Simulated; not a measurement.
# Rh3LaB, PBE: a self-consistent calculation at fixed positions

Program: an electronic-structure code (development build), plane waves with its own PAW datasets. The cell is strained, with displaced atoms. It was generated, and needn't be a real material.

## Input

Lengths are in Å, energies in eV and positions fractional. Keys for the starting density, mixing and convergence are left out.

```yaml
crystal:
  lattice:
    - [4.252699, 0.014523, -0.018816]
    - [0.014523, 4.191951, -0.028974]
    - [-0.018816, -0.028974, 4.278035]
  atoms:
    - { symbol: Rh, position: [0.000185, 0.526939, 0.457701] }
    - { symbol: Rh, position: [0.453989, 0.021446, 0.520733] }
    - { symbol: Rh, position: [0.473453, 0.546478, 0.97006] }
    - { symbol: La, position: [0.013522, 0.028969, 0.945964] }
    - { symbol: B, position: [0.571552, 0.501392, 0.537956] }
kpoints:
  mp_grid: { grid: [4, 4, 4], shift: [0.0, 0.0, 0.5] }
magnetization:
  spin_polarized: false
scf:
  occupations: { method: fermi_dirac }
  lower_state_search: "off"
hamiltonian:
  pseudopotentials: { kind: paw }
  xc: pbe
basis:
  ecutwfc: 420
```

## Result

- Free energy: -25617.0372 eV per cell, -5123.4074 eV per atom (its zero depends on the PAW datasets)
- Energy extrapolated to zero smearing: -25616.9840 eV per cell
- Valence electrons: 65
- k-points at the start of the run: 32
- Spin: not polarised

Electrons near each atom are the smooth valence density's integral over a sphere (radii in Å: Rh 1.40, La 1.40, B 1.15). The spheres may overlap, only waves up to 11 Å⁻¹ are summed, and the values aren't ionic charges.

| Atom | Electrons |
|---|---|
| Rh 1 | 16.57 |
| Rh 2 | 16.53 |
| Rh 3 | 16.54 |
| La 4 | 8.50 |
| B 5 | 3.59 |

Long-wave Fourier components of the smooth valence density, as its integral over the cell times exp(-iG·r), in electrons:

| h k l | d, Å | Re | Im |
|---|---|---|---|
| 0 0 1 | 4.278 | -8.91 | 3.43 |
| 1 0 0 | 4.253 | -8.02 | -5.70 |
| 0 1 0 | 4.192 | -8.38 | 3.13 |
| 1 0 -1 | 3.029 | -6.33 | 5.49 |
| 0 1 -1 | 3.014 | -5.70 | -1.16 |
| 1 0 1 | 3.003 | -4.89 | -4.82 |
| 1 1 0 | 2.995 | -5.46 | -2.89 |
| 1 -1 0 | 2.975 | -5.53 | -1.74 |
| 0 1 1 | 2.974 | -5.07 | 5.20 |
| 1 1 -1 | 2.472 | 26.2 | -5.30 |
| 1 -1 1 | 2.446 | 25.0 | 13.3 |
| 1 -1 -1 | 2.438 | 26.1 | 5.67 |
| 1 1 1 | 2.436 | 28.0 | 2.45 |
| 0 0 2 | 2.139 | 22.2 | 5.35 |

This state isn't known to be the ground state.
